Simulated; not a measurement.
# EuH, a composed functional: a self-consistent calculation at fixed positions

Program: an electronic-structure code (development build), plane waves with its own PAW datasets. The cell is a known structure type with other elements put in, at an estimated volume. It was generated, and needn't be a real material.

## Input

Lengths are in Å, energies in eV and positions fractional. Keys for the starting density, mixing and convergence are left out.

```yaml
crystal:
  lattice:
    - [0.0, 2.64151, 2.64151]
    - [2.64151, 0.0, 2.64151]
    - [2.64151, 2.64151, 0.0]
  atoms:
    - { symbol: Eu, position: [0.0, 0.0, 0.0] }
    - { symbol: H, position: [0.5, 0.5, 0.5] }
kpoints:
  mp_grid: { grid: [6, 6, 6], shift: [0.0, 0.0, 0.0] }
magnetization:
  spin_polarized: false
scf:
  occupations: { method: fermi_dirac }
  lower_state_search: standard
hamiltonian:
  pseudopotentials: { kind: paw }
  xc: { exchange: r2scan, correlation: pbe }
basis:
  ecutwfc: 500
```

## Result

- Free energy: -8788.4844 eV per cell, -4394.2422 eV per atom (its zero depends on the PAW datasets)
- Energy extrapolated to zero smearing: -8788.4361 eV per cell
- Valence electrons: 18
- k-points at the start of the run: 112 (the crystal's symmetry wasn't imposed)
- Spin: not polarised

Electrons near each atom are the smooth valence density's integral over a sphere (radii in Å: Eu 1.40, H 0.66). The spheres may overlap, only waves up to 11 Å⁻¹ are summed, and the values aren't ionic charges.

| Atom | Electrons |
|---|---|
| Eu 1 | 14.72 |
| H 2 | 0.61 |

Long-wave Fourier components of the smooth valence density, as its integral over the cell times exp(-iG·r), in electrons:

| h k l | d, Å | Re | Im |
|---|---|---|---|
| 0 0 1 | 3.050 | 9.00 | 0.00 |
| 0 1 0 | 3.050 | 9.00 | 0.00 |
| 1 0 0 | 3.050 | 9.00 | 0.00 |
| 1 1 1 | 3.050 | 9.00 | 0.00 |
| 0 1 1 | 2.642 | 9.09 | 0.00 |
| 1 0 1 | 2.642 | 9.09 | 0.00 |
| 1 1 0 | 2.642 | 9.09 | 0.00 |
| 0 1 -1 | 1.868 | 5.67 | 0.00 |
| 1 0 -1 | 1.868 | 5.67 | 0.00 |
| 1 1 2 | 1.868 | 5.67 | 0.00 |
| 1 2 1 | 1.868 | 5.67 | 0.00 |
| 1 -1 0 | 1.868 | 5.67 | 0.00 |
| 2 1 1 | 1.868 | 5.67 | 0.00 |
| 0 1 2 | 1.593 | 3.45 | 0.00 |

This state isn't known to be the ground state.
